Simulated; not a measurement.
# Ca4O12Sn3Ga, PBEsol: a self-consistent calculation at fixed positions

Program: an electronic-structure code (development build), plane waves with its own PAW datasets. The cell is a crystal's, with a point defect. It was generated, and needn't be a real material.

## Input

Lengths are in Å, energies in eV and positions fractional. Keys for the starting density, mixing and convergence are left out.

```yaml
crystal:
  lattice:
    - [-7.966654, 3.993237, 4.016997]
    - [3.984681, 0.01376, 4.005944]
    - [3.989483, 3.996592, 0.008957]
  atoms:
    - { symbol: Ca, position: [0.009141, 0.995463, 0.021654] }
    - { symbol: Ca, position: [0.497342, 0.476489, 0.529005] }
    - { symbol: O, position: [0.982317, 0.999028, 0.475881] }
    - { symbol: O, position: [0.493899, 0.490744, 0.008163] }
    - { symbol: O, position: [0.256236, 0.764094, 0.258123] }
    - { symbol: O, position: [0.750692, 0.252874, 0.762139] }
    - { symbol: O, position: [0.259195, 0.271346, 0.252978] }
    - { symbol: O, position: [0.750093, 0.781854, 0.721586] }
    - { symbol: O, position: [0.993269, 0.521545, 0.499354] }
    - { symbol: O, position: [0.474178, 0.989816, 0.987114] }
    - { symbol: O, position: [0.252313, 0.249495, 0.765412] }
    - { symbol: O, position: [0.75335, 0.76843, 0.235489] }
    - { symbol: O, position: [0.000251, 0.492123, 0.99838] }
    - { symbol: O, position: [0.501276, 0.987486, 0.49365] }
    - { symbol: Ca, position: [0.242424, 0.729045, 0.760495] }
    - { symbol: Ca, position: [0.757301, 0.236272, 0.278536] }
    - { symbol: Sn, position: [0.126579, 0.402323, 0.347196] }
    - { symbol: Sn, position: [0.620377, 0.875853, 0.88267] }
    - { symbol: Sn, position: [0.387395, 0.162551, 0.112561] }
    - { symbol: Ga, position: [0.867965, 0.634128, 0.595819] }
kpoints:
  mp_grid: { grid: [2, 4, 4], shift: [0.5, 0.5, 0.5] }
magnetization:
  spin_polarized: false
scf:
  occupations: { method: cold, width: 0.0219 }
  lower_state_search: "off"
hamiltonian:
  pseudopotentials: { kind: paw }
  xc: pbesol
basis:
  ecutwfc: 420
```

## Result

- Free energy: -35506.6592 eV per cell, -1775.3330 eV per atom (its zero depends on the PAW datasets)
- Energy extrapolated to zero smearing: -35506.6591 eV per cell
- Valence electrons: 167
- k-points at the start of the run: 16
- Spin: not polarised

Electrons near each atom are the smooth valence density's integral over a sphere (radii in Å: Ca 1.40, O 0.95, Sn 1.40, Ga 1.40). The spheres may overlap, only waves up to 11 Å⁻¹ are summed, and the values aren't ionic charges.

| Atom | Electrons |
|---|---|
| Ca 1 | 8.30 |
| Ca 2 | 8.30 |
| O 3 | 5.62 |
| O 4 | 5.90 |
| O 5 | 5.70 |
| O 6 | 5.65 |
| O 7 | 5.75 |
| O 8 | 5.63 |
| O 9 | 5.67 |
| O 10 | 5.76 |
| O 11 | 5.72 |
| O 12 | 5.73 |
| O 13 | 5.69 |
| O 14 | 5.73 |
| Ca 15 | 8.31 |
| Ca 16 | 8.32 |
| Sn 17 | 12.97 |
| Sn 18 | 12.99 |
| Sn 19 | 13.76 |
| Ga 20 | 13.14 |

Long-wave Fourier components of the smooth valence density, as its integral over the cell times exp(-iG·r), in electrons:

| h k l | d, Å | Re | Im |
|---|---|---|---|
| 1 0 0 | 9.234 | -1.45 | -0.58 |
| 0 1 0 | 4.821 | -1.52 | 0.20 |
| 1 -1 -1 | 4.814 | 0.87 | 2.88 |
| 0 0 1 | 4.812 | 0.36 | -2.94 |
| 0 1 1 | 4.623 | 0.22 | -3.54 |
| 2 0 0 | 4.617 | 0.65 | 4.59 |
| 1 0 -1 | 4.609 | -2.02 | -1.69 |
| 1 -1 0 | 4.602 | 0.60 | 1.23 |
| 1 1 0 | 4.006 | -32.5 | 9.00 |
| 1 0 1 | 3.992 | -32.7 | -10.3 |
| 2 -1 -1 | 3.985 | -33.1 | 1.77 |
| 1 1 1 | 3.679 | 1.92 | -1.45 |
| 2 0 -1 | 3.666 | 1.71 | -1.72 |
| 2 -1 0 | 3.655 | -2.39 | 1.46 |

This state isn't known to be the ground state.
